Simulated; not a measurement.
# O4, r2SCAN: a self-consistent calculation at fixed positions

Program: an electronic-structure code (development build), plane waves with its own PAW datasets. The cell is a known structure type with other elements put in, at an estimated volume, with no exact symmetry. It was generated, and needn't be a real material.

## Input

Lengths are in Å, energies in eV and positions fractional. Keys for the starting density, mixing and convergence are left out.

```yaml
crystal:
  lattice:
    - [-1.12875144, 1.15188639, 3.57829928]
    - [2.43388818, 0.01897504, 2.43800328]
    - [0.03241781, 2.37652088, -0.01344377]
  atoms:
    - { symbol: O, position: [0.040495, 0.040002, 0.97519] }
    - { symbol: O, position: [0.012073, 0.546946, 0.523669] }
    - { symbol: O, position: [0.519818, 0.239365, 0.761352] }
    - { symbol: O, position: [0.529487, 0.680967, 0.235178] }
kpoints:
  mp_grid: { grid: [5, 6, 8], shift: [0.0, 0.5, 0.5] }
magnetization:
  spin_polarized: false
scf:
  occupations: { method: fermi_dirac }
  lower_state_search: "off"
hamiltonian:
  pseudopotentials: { kind: paw }
  xc: r2scan
basis:
  ecutwfc: 500
```

## Result

- Free energy: -2252.2940 eV per cell, -563.0735 eV per atom (its zero depends on the PAW datasets)
- Energy extrapolated to zero smearing: -2252.2416 eV per cell
- Valence electrons: 24
- k-points at the start of the run: 120
- Spin: not polarised

Electrons near each atom are the smooth valence density's integral over a sphere (radii in Å: O 0.95). The spheres may overlap, only waves up to 11 Å⁻¹ are summed, and the values aren't ionic charges.

| Atom | Electrons |
|---|---|
| O 1 | 5.21 |
| O 2 | 5.21 |
| O 3 | 5.22 |
| O 4 | 5.21 |

Long-wave Fourier components of the smooth valence density, as its integral over the cell times exp(-iG·r), in electrons:

| h k l | d, Å | Re | Im |
|---|---|---|---|
| 1 0 0 | 3.342 | -0.02 | -0.09 |
| 1 1 0 | 3.064 | 1.03 | -0.37 |
| 0 1 0 | 3.060 | -1.42 | -0.22 |
| 0 0 1 | 2.258 | 0.53 | 1.00 |
| 1 0 1 | 2.220 | -0.26 | 0.43 |
| 1 1 1 | 1.966 | -0.38 | -2.90 |
| 0 1 -1 | 1.946 | -0.05 | -2.78 |
| 2 1 0 | 1.873 | -1.10 | -0.64 |
| 1 -1 0 | 1.869 | 1.08 | -1.00 |
| 1 2 0 | 1.722 | 7.53 | -1.52 |
| 0 1 1 | 1.711 | 8.45 | -0.05 |
| 1 1 -1 | 1.699 | 8.33 | -1.48 |
| 2 1 1 | 1.679 | 7.89 | -2.68 |
| 2 0 0 | 1.671 | 8.16 | -2.70 |

This state isn't known to be the ground state.
